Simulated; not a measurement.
# Hg2Pd2, PBE: a self-consistent calculation at fixed positions

Program: an electronic-structure code (development build), plane waves with its own PAW datasets. The cell is strained, with displaced atoms. It was generated, and needn't be a real material.

## Input

Lengths are in Å, energies in eV and positions fractional. Keys for the starting density, mixing and convergence are left out.

```yaml
crystal:
  lattice:
    - [4.287994, -0.009654, -0.028181]
    - [-0.009654, 4.206147, 0.053218]
    - [-0.024454, 0.04618, 3.673073]
  atoms:
    - { symbol: Hg, position: [0.999337, 0.993136, 0.001264] }
    - { symbol: Pd, position: [0.006182, 0.515503, 0.487941] }
    - { symbol: Pd, position: [0.505037, 0.009654, 0.484662] }
    - { symbol: Hg, position: [0.504994, 0.501817, 0.019062] }
kpoints:
  mp_grid: { grid: [4, 4, 5], shift: [0.0, 0.5, 0.0] }
magnetization:
  spin_polarized: false
scf:
  occupations: { method: fermi_dirac }
  lower_state_search: "off"
hamiltonian:
  pseudopotentials: { kind: paw }
  xc: pbe
basis:
  ecutwfc: 420
```

## Result

- Free energy: -41572.9687 eV per cell, -10393.2422 eV per atom (its zero depends on the PAW datasets)
- Energy extrapolated to zero smearing: -41572.9433 eV per cell
- Valence electrons: 76
- k-points at the start of the run: 40
- Spin: not polarised

Electrons near each atom are the smooth valence density's integral over a sphere (radii in Å: Hg 1.40, Pd 1.40). The spheres may overlap, only waves up to 11 Å⁻¹ are summed, and the values aren't ionic charges.

| Atom | Electrons |
|---|---|
| Hg 1 | 18.77 |
| Pd 2 | 17.35 |
| Pd 3 | 17.35 |
| Hg 4 | 18.77 |

Long-wave Fourier components of the smooth valence density, as its integral over the cell times exp(-iG·r), in electrons:

| h k l | d, Å | Re | Im |
|---|---|---|---|
| 1 0 0 | 4.288 | 0.00 | 0.45 |
| 0 1 0 | 4.205 | 0.03 | 1.37 |
| 0 0 1 | 3.672 | 2.06 | -4.15 |
| 1 -1 0 | 3.009 | 1.66 | -1.77 |
| 1 1 0 | 2.996 | 1.77 | 2.72 |
| 1 0 -1 | 2.807 | 0.03 | -1.05 |
| 0 1 1 | 2.801 | 0.10 | 1.32 |
| 1 0 1 | 2.771 | 0.12 | 2.01 |
| 0 1 -1 | 2.732 | 0.02 | -0.83 |
| 1 -1 -1 | 2.359 | 37.9 | -0.12 |
| 1 1 1 | 2.331 | 37.3 | -1.68 |
| 1 1 -1 | 2.311 | 36.6 | -2.34 |
| 1 -1 1 | 2.297 | 36.5 | 0.57 |
| 2 0 0 | 2.144 | 33.5 | -1.62 |

This state isn't known to be the ground state.
